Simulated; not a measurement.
# EuF2, r2SCANh: a self-consistent calculation at fixed positions

Program: an electronic-structure code (development build), plane waves with its own PAW datasets. The cell matches entry 1010395 of the Crystallography Open Database, at 1.015 times its volume per atom.

## Input

Lengths are in Å, energies in eV and positions fractional. Keys for the starting density, mixing and convergence are left out.

```yaml
crystal:
  lattice:
    - [0.0, 2.912545, 2.912545]
    - [2.912545, 0.0, 2.912545]
    - [2.912545, 2.912545, 0.0]
  atoms:
    - { symbol: Eu, position: [0.0, 0.0, 0.0], spin: 7.0 }
    - { symbol: F, position: [0.25, 0.25, 0.25], spin: 0.0 }
    - { symbol: F, position: [0.75, 0.75, 0.75], spin: 0.0 }
kpoints:
  mp_grid: { grid: [5, 5, 5], shift: [0, 0, 0] }
magnetization:
  spin_polarized: true
scf:
  occupations: { method: fermi_dirac, width: 0.1029 }
hamiltonian:
  pseudopotentials: { kind: paw }
  xc: r2scanh
basis:
  ecutwfc: 500
```

## Result

- Free energy: -10405.0105 eV per cell, -3468.3368 eV per atom (its zero depends on the PAW datasets)
- Energy extrapolated to zero smearing: -10405.0103 eV per cell
- Valence electrons: 31
- k-points at the start of the run: 10
- Spin: collinear
- Total spin moment of the cell: about 7.0 μB

Electrons near each atom are the smooth valence density's integral over a sphere (radii in Å: Eu 1.40, F 0.96). The spheres may overlap, only waves up to 11 Å⁻¹ are summed, and the values aren't ionic charges. The spin moments are the program's own, from other spheres that don't overlap.

| Atom | Electrons | Spin moment, μB |
|---|---|---|
| Eu 1 | 14.83 | 6.81 |
| F 2 | 6.76 | -0.01 |
| F 3 | 6.76 | -0.01 |

Long-wave Fourier components of the smooth valence density, as its integral over the cell times exp(-iG·r), in electrons:

| h k l | d, Å | Re | Im |
|---|---|---|---|
| 0 0 1 | 3.363 | 10.8 | 0.00 |
| 0 1 0 | 3.363 | 10.8 | 0.00 |
| 1 0 0 | 3.363 | 10.8 | 0.00 |
| 1 1 1 | 3.363 | 10.8 | 0.00 |
| 0 1 1 | 2.913 | -1.35 | 0.00 |
| 1 0 1 | 2.913 | -1.35 | 0.00 |
| 1 1 0 | 2.913 | -1.35 | 0.00 |
| 0 1 -1 | 2.059 | 14.7 | 0.00 |
| 1 0 -1 | 2.059 | 14.7 | 0.00 |
| 1 1 2 | 2.059 | 14.7 | 0.00 |
| 1 2 1 | 2.059 | 14.7 | 0.00 |
| 1 -1 0 | 2.059 | 14.7 | 0.00 |
| 2 1 1 | 2.059 | 14.7 | 0.00 |
| 0 1 2 | 1.756 | 4.83 | 0.00 |

This state isn't known to be the ground state.
